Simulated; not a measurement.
# CuCrS2, PBE: a self-consistent calculation at fixed positions

Program: an electronic-structure code (development build), plane waves with its own PAW datasets. The cell is strained, with displaced atoms. It was generated, and needn't be a real material.

## Input

Lengths are in Å, energies in eV and positions fractional. Keys for the starting density, mixing and convergence are left out.

```yaml
crystal:
  lattice:
    - [1.803968, 3.08431, 0.03494]
    - [-1.732106, 3.04282, 0.037417]
    - [-0.02838, -1.967731, 6.234006]
  atoms:
    - { symbol: Cu, position: [0.179582, 0.110209, 0.453397], spin: 1, spin_axis: [1.0, 0.0, 0.0] }
    - { symbol: Cr, position: [0.033484, 0.933567, 0.962996], spin: 3, spin_axis: [1.0, 0.0, 0.0] }
    - { symbol: S, position: [0.228289, 0.318947, 0.772668] }
    - { symbol: S, position: [0.688353, 0.757879, 0.195977] }
kpoints:
  mp_grid: { grid: [6, 6, 3], shift: [0.0, 0.5, 0.5] }
magnetization:
  noncollinear: true
  spin_orbit: false
  spin_spiral: { q: [0.0, 0.0, 0.5] }
scf:
  occupations: { method: fermi_dirac, width: 0.0136 }
hamiltonian:
  pseudopotentials: { kind: paw }
  xc: pbe
basis:
  ecutwfc: 420
```

## Result

- Free energy: -11808.1714 eV per cell, -2952.0428 eV per atom (its zero depends on the PAW datasets)
- Energy extrapolated to zero smearing: -11808.1714 eV per cell
- Valence electrons: 45
- k-points at the start of the run: 54
- Spin: spinor wavefunctions

Electrons near each atom are the smooth valence density's integral over a sphere (radii in Å: Cu 1.40, Cr 1.40, S 1.32). The spheres may overlap, only waves up to 11 Å⁻¹ are summed, and the values aren't ionic charges. The spin moments are the program's own, under a smooth weight round each atom that overlaps its neighbours', so an atom can show some of a neighbour's spin and they needn't add up to the total. Each is in the spiral's frame at its atom.

| Atom | Electrons | Spin moment (x, y, z), μB |
|---|---|---|
| Cu 1 | 18.62 | 0.00, 0.00, 0.00 |
| Cr 2 | 13.56 | 2.53, 0.00, 0.00 |
| S 3 | 5.79 | 0.07, 0.05, 0.00 |
| S 4 | 5.40 | 0.04, -0.04, 0.00 |

Long-wave Fourier components of the smooth valence density, as the integral over the cell of the density times exp(-iG·r), in electrons:

| h k l | d, Å | Re | Im |
|---|---|---|---|
| 0 0 1 | 6.257 | -2.39 | -1.97 |
| 0 0 2 | 3.128 | 16.1 | 11.5 |
| 1 0 0 | 3.057 | 14.8 | -15.4 |
| 1 1 -1 | 3.011 | 17.3 | 12.2 |
| 0 1 0 | 2.999 | 18.7 | -5.26 |
| 1 1 0 | 2.932 | 0.63 | -12.1 |
| 1 0 -1 | 2.929 | 1.19 | 9.39 |
| 0 1 -1 | 2.873 | -3.52 | 15.2 |
| 1 0 1 | 2.595 | 2.78 | 11.5 |
| 0 1 1 | 2.562 | -2.39 | 9.86 |
| 1 1 -2 | 2.537 | 1.71 | -11.7 |
| 1 1 1 | 2.401 | 4.95 | 16.1 |
| 1 0 -2 | 2.375 | 3.17 | -17.7 |
| 0 1 -2 | 2.343 | 10.7 | -12.1 |

This state isn't known to be the ground state.
